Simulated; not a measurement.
# Ir4Mo4, PBE: a self-consistent calculation at fixed positions

Program: an electronic-structure code (development build), plane waves with its own PAW datasets. The cell is disordered. It was generated, and needn't be a real material.

## Input

Lengths are in Å, energies in eV and positions fractional. Keys for the starting density, mixing and convergence are left out.

```yaml
crystal:
  lattice:
    - [5.334602, -0.680513, -0.329095]
    - [-0.009943, 5.009065, 0.346402]
    - [0.47817, 1.084341, 4.787955]
  atoms:
    - { symbol: Ir, position: [0.275037, 0.715329, 0.510817] }
    - { symbol: Ir, position: [0.804767, 0.655444, 0.19553] }
    - { symbol: Ir, position: [0.030888, 0.265345, 0.438566] }
    - { symbol: Ir, position: [0.384343, 0.728848, 0.017908] }
    - { symbol: Mo, position: [0.42687, 0.249902, 0.752172] }
    - { symbol: Mo, position: [0.833572, 0.759074, 0.665098] }
    - { symbol: Mo, position: [0.565434, 0.166667, 0.274962] }
    - { symbol: Mo, position: [0.965572, 0.171628, 0.966201] }
kpoints:
  mp_grid: { grid: [4, 4, 4], shift: [0.0, 0.0, 0.0] }
magnetization:
  spin_polarized: false
scf:
  occupations: { method: fermi_dirac }
  lower_state_search: "off"
hamiltonian:
  pseudopotentials: { kind: paw }
  xc: pbe
basis:
  ecutwfc: 420
```

## Result

- Free energy: -67561.2901 eV per cell, -8445.1613 eV per atom (its zero depends on the PAW datasets)
- Energy extrapolated to zero smearing: -67561.1433 eV per cell
- Valence electrons: 124
- k-points at the start of the run: 36
- Spin: not polarised

Electrons near each atom are the smooth valence density's integral over a sphere (radii in Å: Ir 1.40, Mo 1.40). The spheres may overlap, only waves up to 11 Å⁻¹ are summed, and the values aren't ionic charges.

| Atom | Electrons |
|---|---|
| Ir 1 | 16.34 |
| Ir 2 | 16.45 |
| Ir 3 | 16.44 |
| Ir 4 | 16.18 |
| Mo 5 | 12.91 |
| Mo 6 | 12.85 |
| Mo 7 | 12.96 |
| Mo 8 | 12.88 |

Long-wave Fourier components of the smooth valence density, as its integral over the cell times exp(-iG·r), in electrons:

| h k l | d, Å | Re | Im |
|---|---|---|---|
| 1 0 0 | 5.334 | 2.02 | -1.03 |
| 0 1 0 | 4.763 | -2.40 | 5.43 |
| 0 0 1 | 4.721 | -4.51 | -6.70 |
| 0 1 1 | 3.979 | 3.69 | 6.37 |
| 1 -1 0 | 3.831 | -2.05 | 7.42 |
| 1 0 1 | 3.625 | 1.36 | 5.60 |
| 1 0 -1 | 3.452 | -17.8 | 7.77 |
| 1 1 0 | 3.328 | -0.81 | -5.27 |
| 1 -1 -1 | 3.312 | 3.96 | -8.46 |
| 1 1 1 | 3.079 | -3.30 | -5.31 |
| 0 1 -1 | 2.952 | 2.12 | -0.49 |
| 1 -1 1 | 2.723 | 4.51 | 10.9 |
| 2 0 0 | 2.667 | 5.47 | 22.7 |
| 2 -1 0 | 2.481 | 28.3 | 29.2 |

This state isn't known to be the ground state.
